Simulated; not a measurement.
# BiKO6Li6, PBE: a self-consistent calculation at fixed positions

Program: an electronic-structure code (development build), plane waves with its own PAW datasets. The cell matches entry 1559515 of the Crystallography Open Database, at 1.011 times its volume per atom.

## Input

Lengths are in Å, energies in eV and positions fractional. Keys for the starting density, mixing and convergence are left out.

```yaml
crystal:
  lattice:
    - [4.223917, 2.43868, 2.440527]
    - [-4.223917, 2.43868, 2.440527]
    - [0.0, -4.877359, 2.440527]
  atoms:
    - { symbol: Bi, position: [0.0, 0.0, 0.0] }
    - { symbol: K, position: [0.5, 0.5, 0.5] }
    - { symbol: O, position: [0.2781, 0.9103, 0.2781] }
    - { symbol: O, position: [0.2781, 0.2781, 0.9103] }
    - { symbol: O, position: [0.9103, 0.2781, 0.2781] }
    - { symbol: O, position: [0.7219, 0.0897, 0.7219] }
    - { symbol: O, position: [0.0897, 0.7219, 0.7219] }
    - { symbol: O, position: [0.7219, 0.7219, 0.0897] }
    - { symbol: Li, position: [0.6549, 0.3451, 0.0] }
    - { symbol: Li, position: [1.0, 0.6549, 0.3451] }
    - { symbol: Li, position: [0.3451, 0.0, 0.6549] }
    - { symbol: Li, position: [0.3451, 0.6549, 0.0] }
    - { symbol: Li, position: [0.0, 0.3451, 0.6549] }
    - { symbol: Li, position: [0.6549, 0.0, 0.3451] }
kpoints:
  mp_grid: { grid: [4, 4, 4], shift: [0.5, 0.5, 0.5] }
magnetization:
  spin_polarized: false
scf:
  occupations: { method: fermi_dirac }
  lower_state_search: "off"
hamiltonian:
  pseudopotentials: { kind: paw }
  xc: pbe
basis:
  ecutwfc: 420
```

## Result

- Free energy: -18575.8874 eV per cell, -1326.8491 eV per atom (its zero depends on the PAW datasets)
- Energy extrapolated to zero smearing: -18575.8874 eV per cell
- Valence electrons: 78
- k-points at the start of the run: 10
- Spin: not polarised

Electrons near each atom are the smooth valence density's integral over a sphere (radii in Å: Bi 1.40, K 1.40, O 0.95, Li 1.40). The spheres may overlap, only waves up to 11 Å⁻¹ are summed, and the values aren't ionic charges.

| Atom | Electrons |
|---|---|
| Bi 1 | 13.13 |
| K 2 | 7.85 |
| O 3 | 5.69 |
| O 4 | 5.69 |
| O 5 | 5.69 |
| O 6 | 5.69 |
| O 7 | 5.69 |
| O 8 | 5.69 |
| Li 9 | 3.75 |
| Li 10 | 3.75 |
| Li 11 | 3.75 |
| Li 12 | 3.75 |
| Li 13 | 3.75 |
| Li 14 | 3.75 |

Long-wave Fourier components of the smooth valence density, as its integral over the cell times exp(-iG·r), in electrons:

| h k l | d, Å | Re | Im |
|---|---|---|---|
| 0 1 0 | 5.175 | 9.41 | 0.00 |
| 1 0 0 | 5.175 | 9.41 | 0.00 |
| 0 0 1 | 5.175 | 9.41 | 0.00 |
| 0 1 -1 | 4.224 | 6.26 | 0.00 |
| 1 0 -1 | 4.224 | 6.26 | 0.00 |
| 1 -1 0 | 4.224 | 6.26 | 0.00 |
| 0 1 1 | 3.274 | 11.6 | 0.00 |
| 1 1 0 | 3.274 | 11.6 | 0.00 |
| 1 0 1 | 3.274 | 11.6 | 0.00 |
| 1 1 -1 | 3.272 | 14.5 | 0.00 |
| 1 -1 1 | 3.272 | 14.5 | 0.00 |
| 1 -1 -1 | 3.272 | 14.5 | 0.00 |
| 0 2 0 | 2.588 | 0.02 | 0.00 |
| 2 0 0 | 2.588 | 0.02 | 0.00 |

This state isn't known to be the ground state.
